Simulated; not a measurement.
# Cu2Pd2Fe2O2, LDA: a self-consistent calculation at fixed positions

Program: an electronic-structure code (development build), plane waves with its own PAW datasets. The cell is a known structure type with other elements put in, then strained and with its atoms displaced. It was generated, and needn't be a real material.

## Input

Lengths are in Å, energies in eV and positions fractional. Keys for the starting density, mixing and convergence are left out.

```yaml
crystal:
  lattice:
    - [3.679117, -0.007646, 0.003672]
    - [-0.007646, 3.672884, -0.011664]
    - [0.008307, -0.026383, 8.334353]
  atoms:
    - { symbol: Cu, position: [0.797535, 0.240164, 0.48067] }
    - { symbol: Cu, position: [0.232894, 0.790788, 0.504615] }
    - { symbol: Pd, position: [0.248343, 0.246649, 0.319223] }
    - { symbol: Pd, position: [0.756102, 0.752336, 0.680423] }
    - { symbol: Fe, position: [0.178727, 0.744778, 0.986246] }
    - { symbol: Fe, position: [0.751279, 0.313123, 0.986248] }
    - { symbol: O, position: [0.210301, 0.281072, 0.94542] }
    - { symbol: O, position: [0.777854, 0.760384, 0.058794] }
kpoints:
  mp_grid: { grid: [5, 5, 2], shift: [0.0, 0.0, 0.5] }
magnetization:
  spin_polarized: false
scf:
  occupations: { method: cold, width: 0.079 }
  lower_state_search: "off"
hamiltonian:
  pseudopotentials: { kind: paw }
  xc: lda
basis:
  ecutwfc: 420
```

## Result

- Free energy: -36742.9342 eV per cell, -4592.8668 eV per atom (its zero depends on the PAW datasets)
- Energy extrapolated to zero smearing: -36742.9329 eV per cell
- Valence electrons: 118
- k-points at the start of the run: 25
- Spin: not polarised

Electrons near each atom are the smooth valence density's integral over a sphere (radii in Å: Cu 1.40, Pd 1.40, Fe 1.40, O 0.95). The spheres may overlap, only waves up to 11 Å⁻¹ are summed, and the values aren't ionic charges.

| Atom | Electrons |
|---|---|
| Cu 1 | 19.12 |
| Cu 2 | 19.04 |
| Pd 3 | 17.47 |
| Pd 4 | 17.29 |
| Fe 5 | 17.52 |
| Fe 6 | 17.06 |
| O 7 | 5.81 |
| O 8 | 5.85 |

Long-wave Fourier components of the smooth valence density, as its integral over the cell times exp(-iG·r), in electrons:

| h k l | d, Å | Re | Im |
|---|---|---|---|
| 0 0 1 | 8.334 | -9.72 | 0.79 |
| 0 0 2 | 4.167 | 47.4 | 7.29 |
| 1 0 0 | 3.679 | 14.7 | 0.71 |
| 0 1 0 | 3.673 | -0.49 | 0.56 |
| 0 1 -1 | 3.369 | 11.3 | 2.25 |
| 1 0 1 | 3.368 | -16.7 | 2.31 |
| 1 0 -1 | 3.363 | 18.4 | 1.51 |
| 0 1 1 | 3.353 | -32.6 | 0.35 |
| 0 0 3 | 2.778 | 18.9 | 1.63 |
| 0 1 -2 | 2.764 | -26.9 | 2.14 |
| 1 0 2 | 2.761 | 29.0 | 1.78 |
| 1 0 -2 | 2.755 | -6.47 | -1.59 |
| 0 1 2 | 2.747 | 25.1 | -0.73 |
| 1 -1 0 | 2.605 | -16.5 | -7.40 |

This state isn't known to be the ground state.
